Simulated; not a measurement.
# LiZn3F12K4, r2SCAN: a self-consistent calculation at fixed positions

Program: an electronic-structure code (development build), plane waves with its own PAW datasets. The cell is a crystal's, with a point defect. It was generated, and needn't be a real material.

## Input

Lengths are in Å, energies in eV and positions fractional. Keys for the starting density, mixing and convergence are left out.

```yaml
crystal:
  lattice:
    - [4.09659863, 4.09659863, 0.0]
    - [-4.09659863, 4.09659863, 0.0]
    - [0.0, 0.0, 8.19319727]
  atoms:
    - { symbol: Li, position: [0.0, 0.0, 0.0] }
    - { symbol: Zn, position: [0.0, 0.0, 0.5] }
    - { symbol: Zn, position: [0.5, 0.5, 0.0] }
    - { symbol: Zn, position: [0.5, 0.5, 0.5] }
    - { symbol: F, position: [0.25, 0.75, 0.0], spin: 0.1667 }
    - { symbol: F, position: [0.25, 0.75, 0.5] }
    - { symbol: F, position: [0.75, 0.25, 0.0], spin: 0.1667 }
    - { symbol: F, position: [0.75, 0.25, 0.5] }
    - { symbol: F, position: [0.25, 0.25, 0.0], spin: 0.1667 }
    - { symbol: F, position: [0.25, 0.25, 0.5] }
    - { symbol: F, position: [0.75, 0.75, 0.0], spin: 0.1667 }
    - { symbol: F, position: [0.75, 0.75, 0.5] }
    - { symbol: F, position: [0.0, 0.0, 0.25], spin: 0.1667 }
    - { symbol: F, position: [0.0, 0.0, 0.75], spin: 0.1667 }
    - { symbol: F, position: [0.5, 0.5, 0.25] }
    - { symbol: F, position: [0.5, 0.5, 0.75] }
    - { symbol: K, position: [0.5, 0.0, 0.25] }
    - { symbol: K, position: [0.5, 0.0, 0.75] }
    - { symbol: K, position: [0.0, 0.5, 0.25] }
    - { symbol: K, position: [0.0, 0.5, 0.75] }
kpoints:
  mp_grid: { grid: [3, 3, 3], shift: [0.5, 0.5, 0.5] }
magnetization:
  spin_polarized: true
scf:
  occupations: { method: fermi_dirac, width: 0.0322 }
hamiltonian:
  pseudopotentials: { kind: paw }
  xc: r2scan
basis:
  ecutwfc: 500
```

## Result

- Free energy: -26089.2402 eV per cell, -1304.4620 eV per atom (its zero depends on the PAW datasets)
- Energy extrapolated to zero smearing: -26089.2298 eV per cell
- Valence electrons: 159
- k-points at the start of the run: 6
- Spin: collinear
- Total spin moment of the cell: about 1.0 μB

Electrons near each atom are the smooth valence density's integral over a sphere (radii in Å: Li 1.40, Zn 1.40, F 0.96, K 1.40). The spheres may overlap, only waves up to 11 Å⁻¹ are summed, and the values aren't ionic charges. The spin moments are the program's own, from other spheres that don't overlap.

| Atom | Electrons | Spin moment, μB |
|---|---|---|
| Li 1 | 3.26 | 0.00 |
| Zn 2 | 11.44 | 0.08 |
| Zn 3 | 11.41 | 0.13 |
| Zn 4 | 11.42 | 0.05 |
| F 5 | 6.68 | 0.11 |
| F 6 | 6.73 | 0.03 |
| F 7 | 6.68 | 0.11 |
| F 8 | 6.73 | 0.03 |
| F 9 | 6.68 | 0.11 |
| F 10 | 6.73 | 0.03 |
| F 11 | 6.68 | 0.11 |
| F 12 | 6.73 | 0.03 |
| F 13 | 6.69 | 0.08 |
| F 14 | 6.69 | 0.08 |
| F 15 | 6.73 | 0.03 |
| F 16 | 6.73 | 0.03 |
| K 17 | 7.81 | 0.00 |
| K 18 | 7.81 | 0.00 |
| K 19 | 7.81 | 0.00 |
| K 20 | 7.81 | 0.00 |

Long-wave Fourier components of the smooth valence density, as its integral over the cell times exp(-iG·r), in electrons:

| h k l | d, Å | Re | Im |
|---|---|---|---|
| 0 0 1 | 8.193 | -8.38 | 0.00 |
| 0 1 0 | 5.793 | -7.95 | 0.00 |
| 1 0 0 | 5.793 | -7.95 | 0.00 |
| 0 1 1 | 4.730 | -7.65 | 0.00 |
| 0 1 -1 | 4.730 | -7.65 | 0.00 |
| 1 0 1 | 4.730 | -7.65 | 0.00 |
| 1 0 -1 | 4.730 | -7.65 | 0.00 |
| 0 0 2 | 4.097 | 30.2 | 0.00 |
| 1 1 0 | 4.097 | 30.2 | 0.00 |
| 1 -1 0 | 4.097 | 30.2 | 0.00 |
| 1 1 1 | 3.664 | -7.13 | 0.00 |
| 1 1 -1 | 3.664 | -7.13 | 0.00 |
| 1 -1 1 | 3.664 | -7.13 | 0.00 |
| 1 -1 -1 | 3.664 | -7.13 | 0.00 |

This state isn't known to be the ground state.
